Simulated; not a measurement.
# AuCrS2, PBE: a self-consistent calculation at fixed positions

Program: an electronic-structure code (development build), plane waves with its own PAW datasets. The cell is strained, with displaced atoms. It was generated, and needn't be a real material.

## Input

Lengths are in Å, energies in eV and positions fractional. Keys for the starting density, mixing and convergence are left out.

```yaml
crystal:
  lattice:
    - [1.772873, 3.043181, -0.006432]
    - [-1.763768, 3.037925, -0.012746]
    - [-1.753833, 0.988138, 7.308533]
  atoms:
    - { symbol: Au, position: [0.844175, 0.322098, 0.49382] }
    - { symbol: Cr, position: [0.319174, 0.324166, 0.002233] }
    - { symbol: S, position: [0.959682, 0.094788, 0.820621] }
    - { symbol: S, position: [0.746706, 0.543139, 0.180539] }
kpoints:
  mp_grid: { grid: [6, 6, 3], shift: [0.5, 0.5, 0.5] }
magnetization:
  spin_polarized: false
scf:
  occupations: { method: fermi_dirac }
  lower_state_search: "off"
hamiltonian:
  pseudopotentials: { kind: paw }
  xc: pbe
basis:
  ecutwfc: 420
```

## Result

- Free energy: -18332.1494 eV per cell, -4583.0373 eV per atom (its zero depends on the PAW datasets)
- Energy extrapolated to zero smearing: -18332.0495 eV per cell
- Valence electrons: 45
- k-points at the start of the run: 54
- Spin: not polarised

Electrons near each atom are the smooth valence density's integral over a sphere (radii in Å: Au 1.40, Cr 1.40, S 1.32). The spheres may overlap, only waves up to 11 Å⁻¹ are summed, and the values aren't ionic charges.

| Atom | Electrons |
|---|---|
| Au 1 | 17.83 |
| Cr 2 | 13.42 |
| S 3 | 5.42 |
| S 4 | 5.49 |

Long-wave Fourier components of the smooth valence density, as its integral over the cell times exp(-iG·r), in electrons:

| h k l | d, Å | Re | Im |
|---|---|---|---|
| 0 0 1 | 7.315 | -0.06 | -0.87 |
| 0 0 2 | 3.657 | 19.6 | 0.81 |
| 1 0 0 | 3.032 | 5.10 | 4.49 |
| 0 1 1 | 3.022 | 2.19 | 6.30 |
| 1 1 0 | 3.014 | 1.83 | -6.17 |
| 1 0 -1 | 2.949 | -11.2 | -18.6 |
| 0 1 0 | 2.946 | -9.51 | -19.3 |
| 1 1 1 | 2.925 | -12.4 | 18.2 |
| 1 0 1 | 2.673 | -6.93 | -13.7 |
| 1 1 -1 | 2.667 | -8.52 | 12.5 |
| 0 1 2 | 2.661 | -6.36 | -14.0 |
| 0 1 -1 | 2.514 | -0.36 | -1.81 |
| 1 0 -2 | 2.511 | 0.79 | -2.62 |
| 1 1 2 | 2.492 | -0.96 | 1.58 |

This state isn't known to be the ground state.
